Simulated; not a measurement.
# C2Sb2Co4, a composed functional: a self-consistent calculation at fixed positions

Program: an electronic-structure code (development build), plane waves with its own PAW datasets. The cell is disordered. It was generated, and needn't be a real material.

## Input

Lengths are in Å, energies in eV and positions fractional. Keys for the starting density, mixing and convergence are left out.

```yaml
crystal:
  lattice:
    - [5.328881, -0.669733, -0.238513]
    - [0.690185, 4.405834, 1.045899]
    - [-0.185061, -0.387482, 4.23131]
  atoms:
    - { symbol: C, position: [0.913937, 0.797048, 0.259523] }
    - { symbol: C, position: [0.623527, 0.642414, 0.405726] }
    - { symbol: Sb, position: [0.92425, 0.687905, 0.777543] }
    - { symbol: Sb, position: [0.434031, 0.579379, 0.939165] }
    - { symbol: Co, position: [0.75544, 0.229098, 0.29268] }
    - { symbol: Co, position: [0.170723, 0.43195, 0.404508] }
    - { symbol: Co, position: [0.0905, 0.165128, 0.937127] }
    - { symbol: Co, position: [0.313035, 0.927351, 0.433696] }
kpoints:
  mp_grid: { grid: [4, 4, 4], shift: [0.5, 0.5, 0.5] }
magnetization:
  spin_polarized: false
scf:
  occupations: { method: fermi_dirac }
  lower_state_search: "off"
hamiltonian:
  pseudopotentials: { kind: paw }
  xc: { exchange: { pbe: 0.43, b88: 0.57 }, correlation: pbe }
basis:
  ecutwfc: 420
```

## Result

- Free energy: -34007.7056 eV per cell, -4250.9632 eV per atom (its zero depends on the PAW datasets)
- Energy extrapolated to zero smearing: -34007.5257 eV per cell
- Valence electrons: 106
- k-points at the start of the run: 32
- Spin: not polarised

Electrons near each atom are the smooth valence density's integral over a sphere (radii in Å: C 1.06, Sb 1.40, Co 1.39). The spheres may overlap, only waves up to 11 Å⁻¹ are summed, and the values aren't ionic charges.

| Atom | Electrons |
|---|---|
| C 1 | 3.80 |
| C 2 | 3.73 |
| Sb 3 | 13.60 |
| Sb 4 | 13.44 |
| Co 5 | 16.68 |
| Co 6 | 17.12 |
| Co 7 | 16.93 |
| Co 8 | 16.84 |

Long-wave Fourier components of the smooth valence density, as its integral over the cell times exp(-iG·r), in electrons:

| h k l | d, Å | Re | Im |
|---|---|---|---|
| 1 0 0 | 5.358 | 15.0 | -15.8 |
| 0 1 0 | 4.538 | -6.29 | -5.48 |
| 0 0 1 | 4.202 | -6.09 | -12.0 |
| 1 1 0 | 3.515 | 4.41 | -12.1 |
| 1 0 -1 | 3.442 | 0.91 | -0.02 |
| 1 -1 0 | 3.413 | -1.05 | 9.38 |
| 0 1 1 | 3.314 | -18.1 | -7.52 |
| 1 0 1 | 3.186 | 7.63 | 12.4 |
| 0 1 -1 | 2.895 | 12.8 | -0.65 |
| 1 -1 -1 | 2.871 | 17.6 | -13.4 |
| 1 1 1 | 2.769 | 11.3 | -13.6 |
| 2 0 0 | 2.679 | -10.5 | 0.72 |
| 1 1 -1 | 2.629 | 9.09 | 4.38 |
| 1 -1 1 | 2.472 | 30.6 | 24.2 |

This state isn't known to be the ground state.
